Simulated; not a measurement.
# FeAl7N8, PBEsol +U: a self-consistent calculation at fixed positions

Program: an electronic-structure code (development build), plane waves with its own PAW datasets. The cell is a crystal's, with a point defect. It was generated, and needn't be a real material.

## Input

Lengths are in Å, energies in eV and positions fractional. Keys for the starting density, mixing and convergence are left out.

```yaml
crystal:
  lattice:
    - [0.0, 4.38333795, 4.38333795]
    - [4.38333795, 0.0, 4.38333795]
    - [4.38333795, 4.38333795, 0.0]
  atoms:
    - { symbol: Fe, position: [0.0, 0.0, 0.0], spin: -2.0 }
    - { symbol: Al, position: [0.0, 0.0, 0.5] }
    - { symbol: Al, position: [0.0, 0.5, 0.0] }
    - { symbol: Al, position: [0.0, 0.5, 0.5] }
    - { symbol: Al, position: [0.5, 0.0, 0.0] }
    - { symbol: Al, position: [0.5, 0.0, 0.5] }
    - { symbol: Al, position: [0.5, 0.5, 0.0] }
    - { symbol: Al, position: [0.5, 0.5, 0.5] }
    - { symbol: "N", position: [0.125, 0.125, 0.125] }
    - { symbol: "N", position: [0.125, 0.125, 0.625] }
    - { symbol: "N", position: [0.125, 0.625, 0.125] }
    - { symbol: "N", position: [0.125, 0.625, 0.625] }
    - { symbol: "N", position: [0.625, 0.125, 0.125] }
    - { symbol: "N", position: [0.625, 0.125, 0.625] }
    - { symbol: "N", position: [0.625, 0.625, 0.125] }
    - { symbol: "N", position: [0.625, 0.625, 0.625] }
kpoints:
  mp_grid: { grid: [4, 4, 4], shift: [0.0, 0.0, 0.0] }
magnetization:
  spin_polarized: true
scf:
  occupations: { method: fermi_dirac }
  lower_state_search: "off"
hamiltonian:
  pseudopotentials: { kind: paw }
  xc: pbesol
  hubbard:
    projectors: all-electron-ortho-atomic
    sites: [{ species: Fe, l: d, u_eff: 4.74 }]
basis:
  ecutwfc: 420
```

## Result

- Free energy: -11165.4101 eV per cell, -697.8381 eV per atom (its zero depends on the PAW datasets)
- Valence electrons: 77
- Spin: collinear
- Total spin moment of the cell: about -5.0 μB

Electrons near each atom are the smooth valence density's integral over a sphere (radii in Å: Fe 1.40, Al 1.40, N 1.02). The spheres may overlap, only waves up to 11 Å⁻¹ are summed, and the values aren't ionic charges. The spin moments are the program's own, from other spheres that don't overlap.

| Atom | Electrons | Spin moment, μB |
|---|---|---|
| Fe 1 | 16.39 | -3.55 |
| Al 2 | 3.41 | -0.01 |
| Al 3 | 3.41 | -0.01 |
| Al 4 | 3.41 | -0.01 |
| Al 5 | 3.41 | -0.01 |
| Al 6 | 3.41 | -0.01 |
| Al 7 | 3.41 | -0.01 |
| Al 8 | 3.41 | 0.00 |
| N 9 | 5.13 | -0.13 |
| N 10 | 5.13 | -0.13 |
| N 11 | 5.13 | -0.13 |
| N 12 | 5.14 | 0.00 |
| N 13 | 5.13 | -0.13 |
| N 14 | 5.14 | 0.00 |
| N 15 | 5.14 | 0.00 |
| N 16 | 5.14 | 0.00 |

Eigenvalues of the Hubbard occupation matrices (spin up; spin down):

- Fe 1 3d: 0.10 0.10 0.28 0.28 0.28; 0.98 0.98 0.98 1.00 1.00

Long-wave Fourier components of the smooth valence density, as its integral over the cell times exp(-iG·r), in electrons:

| h k l | d, Å | Re | Im |
|---|---|---|---|
| 0 0 1 | 5.061 | 12.1 | 0.01 |
| 0 1 0 | 5.061 | 12.1 | 0.01 |
| 1 0 0 | 5.061 | 12.1 | 0.01 |
| 1 1 1 | 5.061 | 12.1 | -0.01 |
| 0 1 1 | 4.383 | 11.9 | 0.00 |
| 1 0 1 | 4.383 | 11.9 | 0.00 |
| 1 1 0 | 4.383 | 11.9 | 0.00 |
| 0 1 -1 | 3.099 | 10.9 | 0.00 |
| 1 0 -1 | 3.099 | 10.9 | 0.00 |
| 1 1 2 | 3.099 | 10.9 | 0.00 |
| 1 2 1 | 3.099 | 10.9 | 0.00 |
| 1 -1 0 | 3.099 | 10.9 | 0.00 |
| 2 1 1 | 3.099 | 10.9 | 0.00 |
| 0 1 2 | 2.643 | 10.1 | 0.03 |

This state isn't known to be the ground state.
